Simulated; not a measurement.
# LaO6Ba2Ru, a composed functional: a self-consistent calculation at fixed positions

Program: an electronic-structure code (development build), plane waves with its own PAW datasets. The cell is strained, with displaced atoms. It was generated, and needn't be a real material.

## Input

Lengths are in Å, energies in eV and positions fractional. Keys for the starting density, mixing and convergence are left out.

```yaml
crystal:
  lattice:
    - [2.985241, 2.967158, 4.333405]
    - [2.975039, -2.918928, 4.322905]
    - [6.224386, 0.01341, -0.150728]
  atoms:
    - { symbol: La, position: [0.507147, 0.48842, 0.009132] }
    - { symbol: O, position: [0.211286, 0.738919, 0.308682] }
    - { symbol: O, position: [0.796752, 0.250689, 0.700514] }
    - { symbol: O, position: [0.792503, 0.248563, 0.23656] }
    - { symbol: O, position: [0.19326, 0.753169, 0.768112] }
    - { symbol: Ba, position: [0.749731, 0.727421, 0.259414] }
    - { symbol: Ba, position: [0.258256, 0.237795, 0.752685] }
    - { symbol: Ru, position: [0.008364, 0.995724, 0.485267] }
    - { symbol: O, position: [0.262696, 0.194732, 0.266002] }
    - { symbol: O, position: [0.745472, 0.806655, 0.718415] }
kpoints:
  mp_grid: { grid: [4, 4, 4], shift: [0.5, 0.5, 0.5] }
magnetization:
  spin_polarized: false
scf:
  occupations: { method: fermi_dirac }
  lower_state_search: "off"
hamiltonian:
  pseudopotentials: { kind: paw }
  xc: { exchange: { rpw86: 0.45, pbe: 0.55 }, correlation: vwn5 }
basis:
  ecutwfc: 420
```

## Result

- Free energy: -27844.3883 eV per cell, -2784.4388 eV per atom (its zero depends on the PAW datasets)
- Energy extrapolated to zero smearing: -27844.2486 eV per cell
- Valence electrons: 83
- k-points at the start of the run: 32
- Spin: not polarised

Electrons near each atom are the smooth valence density's integral over a sphere (radii in Å: La 1.40, O 0.95, Ba 1.40, Ru 1.40). The spheres may overlap, only waves up to 11 Å⁻¹ are summed, and the values aren't ionic charges.

| Atom | Electrons |
|---|---|
| La 1 | 8.45 |
| O 2 | 5.74 |
| O 3 | 5.68 |
| O 4 | 5.73 |
| O 5 | 5.66 |
| Ba 6 | 7.36 |
| Ba 7 | 7.35 |
| Ru 8 | 15.66 |
| O 9 | 5.68 |
| O 10 | 5.67 |

Long-wave Fourier components of the smooth valence density, as the integral over the cell of the density times exp(-iG·r), in electrons:

| h k l | d, Å | Re | Im |
|---|---|---|---|
| 0 0 1 | 5.212 | -10.0 | -1.52 |
| 1 1 1 | 4.952 | -10.2 | -1.09 |
| 1 0 0 | 4.905 | 10.9 | -0.21 |
| 0 1 0 | 4.879 | 8.66 | -0.27 |
| 1 1 0 | 4.399 | 17.5 | -0.31 |
| 1 0 1 | 4.283 | -17.8 | 0.11 |
| 0 1 1 | 4.265 | -18.1 | -0.93 |
| 1 0 -1 | 3.128 | -13.0 | 0.07 |
| 0 1 -1 | 3.121 | -12.5 | -1.89 |
| 1 1 2 | 3.108 | 12.6 | 2.21 |
| 2 1 1 | 3.019 | -12.3 | 0.95 |
| 1 2 1 | 3.001 | -12.1 | -2.07 |
| 1 -1 0 | 2.943 | 10.7 | -2.18 |
| 1 1 -1 | 2.710 | -2.81 | 1.09 |

This state isn't known to be the ground state.
